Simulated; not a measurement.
# NH3, CAM-B3LYP: a self-consistent calculation at fixed positions

Program: an electronic-structure code (development build), plane waves with its own PAW datasets. The system is an isolated atom, molecule or cluster in a periodic box.

## Input

Lengths are in Å, energies in eV and positions fractional. Keys for the starting density, mixing and convergence are left out.

```yaml
crystal:
  lattice:
    - [10.276281, 0.0, 0.0]
    - [0.0, 9.942672, 0.0]
    - [0.0, 0.0, 9.191297]
  atoms:
    - { symbol: "N", position: [0.49924731, 0.506168139, 0.532462913] }
    - { symbol: H, position: [0.49316274, 0.43220495, 0.467537087] }
    - { symbol: H, position: [0.58182615, 0.56779505, 0.495167321] }
    - { symbol: H, position: [0.41817385, 0.563358998, 0.482881706] }
kpoints:
  mp_grid: { grid: [1, 1, 1], shift: [0, 0, 0] }
magnetization:
  spin_polarized: false
scf:
  occupations: { method: fermi_dirac, width: 0.0362 }
hamiltonian:
  pseudopotentials: { kind: paw }
  xc: cam_b3lyp
basis:
  ecutwfc: 420
```

## Result

- Free energy: -433.4220 eV per cell, -108.3555 eV per atom (its zero depends on the PAW datasets)
- Valence electrons: 8
- k-points at the start of the run: 1
- Spin: not polarised

Electrons near each atom are the smooth valence density's integral over a sphere (radii in Å: N 1.02, H 0.66). The spheres may overlap, only waves up to 11 Å⁻¹ are summed, and the values aren't ionic charges.

| Atom | Electrons |
|---|---|
| N 1 | 5.33 |
| H 2 | 1.11 |
| H 3 | 0.82 |
| H 4 | 0.82 |

Long-wave Fourier components of the smooth valence density, as its integral over the cell times exp(-iG·r), in electrons:

| h k l | d, Å | Re | Im |
|---|---|---|---|
| 1 0 0 | 10.276 | -7.50 | -0.07 |
| 0 1 0 | 9.943 | -7.48 | 0.51 |
| 0 0 1 | 9.191 | -7.43 | 0.86 |
| 1 1 0 | 7.146 | 7.01 | -0.36 |
| 1 -1 0 | 7.146 | 7.03 | 0.48 |
| 1 0 1 | 6.851 | 6.95 | -0.78 |
| 1 0 -1 | 6.851 | 6.98 | 0.90 |
| 0 1 1 | 6.749 | 6.91 | -1.33 |
| 0 1 -1 | 6.749 | 6.99 | 0.36 |
| 1 1 1 | 5.641 | -6.46 | 1.15 |
| 1 1 -1 | 5.641 | -6.58 | -0.46 |
| 1 -1 1 | 5.641 | -6.58 | 0.36 |
| 1 -1 -1 | 5.641 | -6.51 | -1.28 |
| 2 0 0 | 5.138 | 6.21 | 0.12 |

This state isn't known to be the ground state.
